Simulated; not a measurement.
# Zr4C2S2, a composed functional: a self-consistent calculation at fixed positions

Program: an electronic-structure code (development build), plane waves with its own PAW datasets. The cell matches entry 9008972 of the Crystallography Open Database, at 0.982 times its volume per atom.

## Input

Lengths are in Å, energies in eV and positions fractional. Keys for the starting density, mixing and convergence are left out.

```yaml
crystal:
  lattice:
    - [3.37552574, 0.0, 0.0]
    - [-1.68776287, 2.92328878, 0.0]
    - [0.0, 0.0, 12.03698961]
  atoms:
    - { symbol: Zr, position: [0.33333, 0.66667, 0.099] }
    - { symbol: Zr, position: [0.66666, 0.33333, 0.599] }
    - { symbol: Zr, position: [0.33333, 0.66667, 0.401] }
    - { symbol: Zr, position: [0.66667, 0.33334, 0.901] }
    - { symbol: C, position: [0.0, 0.0, 0.0] }
    - { symbol: C, position: [0.0, 0.0, 0.5] }
    - { symbol: S, position: [0.66667, 0.33333, 0.25] }
    - { symbol: S, position: [0.33334, 0.66667, 0.75] }
kpoints:
  mp_grid: { grid: [6, 6, 2], shift: [0.0, 0.0, 0.5] }
magnetization:
  spin_polarized: false
scf:
  occupations: { method: fermi_dirac }
  lower_state_search: "off"
hamiltonian:
  pseudopotentials: { kind: paw }
  xc: { exchange: r2scan, correlation: pbesol }
basis:
  ecutwfc: 500
```

## Result

- Free energy: -19143.2089 eV per cell, -2392.9011 eV per atom (its zero depends on the PAW datasets)
- Energy extrapolated to zero smearing: -19143.1858 eV per cell
- Valence electrons: 68
- k-points at the start of the run: 7
- Spin: not polarised

Electrons near each atom are the smooth valence density's integral over a sphere (radii in Å: Zr 1.40, C 1.06, S 1.32). The spheres may overlap, only waves up to 11 Å⁻¹ are summed, and the values aren't ionic charges.

| Atom | Electrons |
|---|---|
| Zr 1 | 10.29 |
| Zr 2 | 10.29 |
| Zr 3 | 10.29 |
| Zr 4 | 10.29 |
| C 5 | 4.02 |
| C 6 | 4.02 |
| S 7 | 5.67 |
| S 8 | 5.67 |

Long-wave Fourier components of the smooth valence density, as its integral over the cell times exp(-iG·r), in electrons:

| h k l | d, Å | Re | Im |
|---|---|---|---|
| 0 0 2 | 6.019 | 10.0 | 0.00 |
| 0 0 4 | 3.009 | -8.31 | 0.00 |
| 0 1 0 | 2.923 | -9.19 | 0.00 |
| 1 0 0 | 2.923 | -9.19 | 0.00 |
| 1 -1 0 | 2.923 | -9.19 | 0.00 |
| 0 1 1 | 2.841 | 6.98 | 0.00 |
| 0 1 -1 | 2.841 | -6.98 | 0.00 |
| 1 0 1 | 2.841 | -6.98 | 0.00 |
| 1 0 -1 | 2.841 | 6.98 | 0.00 |
| 1 -1 1 | 2.841 | 6.98 | 0.00 |
| 1 -1 -1 | 2.841 | -6.98 | 0.00 |
| 0 1 2 | 2.630 | 3.05 | 0.00 |
| 0 1 -2 | 2.630 | 3.05 | 0.00 |
| 1 0 2 | 2.630 | 3.05 | 0.00 |

This state isn't known to be the ground state.
